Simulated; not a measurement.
# Li2Tl2S6, PBE: a self-consistent calculation at fixed positions

Program: an electronic-structure code (development build), plane waves with its own PAW datasets. The cell is a known structure type with other elements put in, at an estimated volume. It was generated, and needn't be a real material.

## Input

Lengths are in Å, energies in eV and positions fractional. Keys for the starting density, mixing and convergence are left out.

```yaml
crystal:
  lattice:
    - [5.824381, 3.671546, 0.0]
    - [5.824381, -3.671546, 0.0]
    - [3.977856, 0.0, -5.562012]
  atoms:
    - { symbol: Li, position: [0.2407, 0.7593, 0.0] }
    - { symbol: Li, position: [0.7593, 0.2407, 0.0] }
    - { symbol: Tl, position: [0.1539, 0.1539, 0.4194] }
    - { symbol: Tl, position: [0.8461, 0.8461, 0.5806] }
    - { symbol: S, position: [0.7788, 0.2212, 0.5] }
    - { symbol: S, position: [0.2212, 0.7788, 0.5] }
    - { symbol: S, position: [0.1978, 0.1978, 0.6739] }
    - { symbol: S, position: [0.8022, 0.8022, 0.3261] }
    - { symbol: S, position: [0.3192, 0.3192, 0.0615] }
    - { symbol: S, position: [0.6808, 0.6808, 0.9385] }
kpoints:
  mp_grid: { grid: [3, 3, 3], shift: [0.0, 0.0, 0.0] }
magnetization:
  spin_polarized: false
scf:
  occupations: { method: fermi_dirac }
  lower_state_search: "off"
hamiltonian:
  pseudopotentials: { kind: paw }
  xc: pbe
basis:
  ecutwfc: 420
```

## Result

- Free energy: -28700.6217 eV per cell, -2870.0622 eV per atom (its zero depends on the PAW datasets)
- Energy extrapolated to zero smearing: -28700.4679 eV per cell
- Valence electrons: 68
- k-points at the start of the run: 10
- Spin: not polarised

Electrons near each atom are the smooth valence density's integral over a sphere (radii in Å: Li 1.40, Tl 1.40, S 1.32). The spheres may overlap, only waves up to 11 Å⁻¹ are summed, and the values aren't ionic charges.

| Atom | Electrons |
|---|---|
| Li 1 | 2.44 |
| Li 2 | 2.44 |
| Tl 3 | 12.43 |
| Tl 4 | 12.43 |
| S 5 | 5.53 |
| S 6 | 5.53 |
| S 7 | 5.51 |
| S 8 | 5.51 |
| S 9 | 5.53 |
| S 10 | 5.53 |

Long-wave Fourier components of the smooth valence density, as its integral over the cell times exp(-iG·r), in electrons:

| h k l | d, Å | Re | Im |
|---|---|---|---|
| 0 1 0 | 5.804 | 13.1 | 0.00 |
| 1 0 0 | 5.804 | 13.1 | 0.00 |
| 0 0 1 | 5.562 | -18.4 | 0.00 |
| 1 1 1 | 5.528 | -2.00 | 0.00 |
| 0 1 1 | 5.004 | -19.5 | 0.00 |
| 1 0 1 | 5.004 | -19.5 | 0.00 |
| 1 1 0 | 4.737 | -6.35 | 0.00 |
| 1 -1 0 | 3.671 | 19.9 | 0.00 |
| 0 1 -1 | 3.449 | -9.22 | 0.00 |
| 1 0 -1 | 3.449 | -9.22 | 0.00 |
| 1 2 1 | 3.432 | 16.2 | 0.00 |
| 2 1 1 | 3.432 | 16.2 | 0.00 |
| 1 1 2 | 3.419 | 19.8 | 0.00 |
| 1 -1 1 | 3.064 | -8.37 | 0.00 |

This state isn't known to be the ground state.
